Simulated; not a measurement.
# TbBi2Se2, a composed functional: a self-consistent calculation at fixed positions

Program: an electronic-structure code (development build), plane waves with its own PAW datasets. The cell is a known structure type with other elements put in, at an estimated volume. It was generated, and needn't be a real material.

## Input

Lengths are in Å, energies in eV and positions fractional. Keys for the starting density, mixing and convergence are left out.

```yaml
crystal:
  lattice:
    - [2.492828, 4.317701, 0.0]
    - [-2.492828, 4.317701, 0.0]
    - [0.0, 0.0, 8.065688]
  atoms:
    - { symbol: Tb, position: [0.0, 0.0, 0.0] }
    - { symbol: Bi, position: [0.6667, 0.6666, 0.24119] }
    - { symbol: Bi, position: [0.3333, 0.3334, 0.75881] }
    - { symbol: Se, position: [0.6667, 0.6666, 0.6308] }
    - { symbol: Se, position: [0.3333, 0.3334, 0.3692] }
kpoints:
  mp_grid: { grid: [4, 4, 3], shift: [0.0, 0.0, 0.5] }
magnetization:
  spin_polarized: false
scf:
  occupations: { method: fermi_dirac }
  lower_state_search: "off"
hamiltonian:
  pseudopotentials: { kind: paw }
  xc: { exchange: { b88: 0.26, pbe: 0.74 }, correlation: pbe }
basis:
  ecutwfc: 420
```

## Result

- Free energy: -45707.1380 eV per cell, -9141.4276 eV per atom (its zero depends on the PAW datasets)
- Energy extrapolated to zero smearing: -45706.6635 eV per cell
- Valence electrons: 81
- k-points at the start of the run: 17
- Spin: not polarised

Electrons near each atom are the smooth valence density's integral over a sphere (radii in Å: Tb 1.40, Bi 1.40, Se 1.40). The spheres may overlap, only waves up to 11 Å⁻¹ are summed, and the values aren't ionic charges.

| Atom | Electrons |
|---|---|
| Tb 1 | 16.77 |
| Bi 2 | 12.74 |
| Bi 3 | 12.74 |
| Se 4 | 14.77 |
| Se 5 | 14.77 |

Long-wave Fourier components of the smooth valence density, as its integral over the cell times exp(-iG·r), in electrons:

| h k l | d, Å | Re | Im |
|---|---|---|---|
| 0 0 1 | 8.066 | -1.68 | 0.00 |
| 0 1 0 | 4.318 | -9.36 | 0.00 |
| 1 0 0 | 4.318 | -9.33 | 0.00 |
| 1 1 0 | 4.318 | -9.33 | 0.00 |
| 0 0 2 | 4.033 | -8.02 | 0.00 |
| 0 1 1 | 3.807 | 22.5 | 0.00 |
| 0 1 -1 | 3.807 | 20.2 | 0.00 |
| 1 0 1 | 3.807 | 22.5 | 0.00 |
| 1 0 -1 | 3.807 | 20.2 | 0.00 |
| 1 1 1 | 3.807 | 20.2 | 0.00 |
| 1 1 -1 | 3.807 | 22.5 | 0.00 |
| 0 1 2 | 2.947 | 40.0 | 0.00 |
| 0 1 -2 | 2.947 | 0.05 | 0.00 |
| 1 0 2 | 2.947 | 40.0 | 0.00 |

This state isn't known to be the ground state.
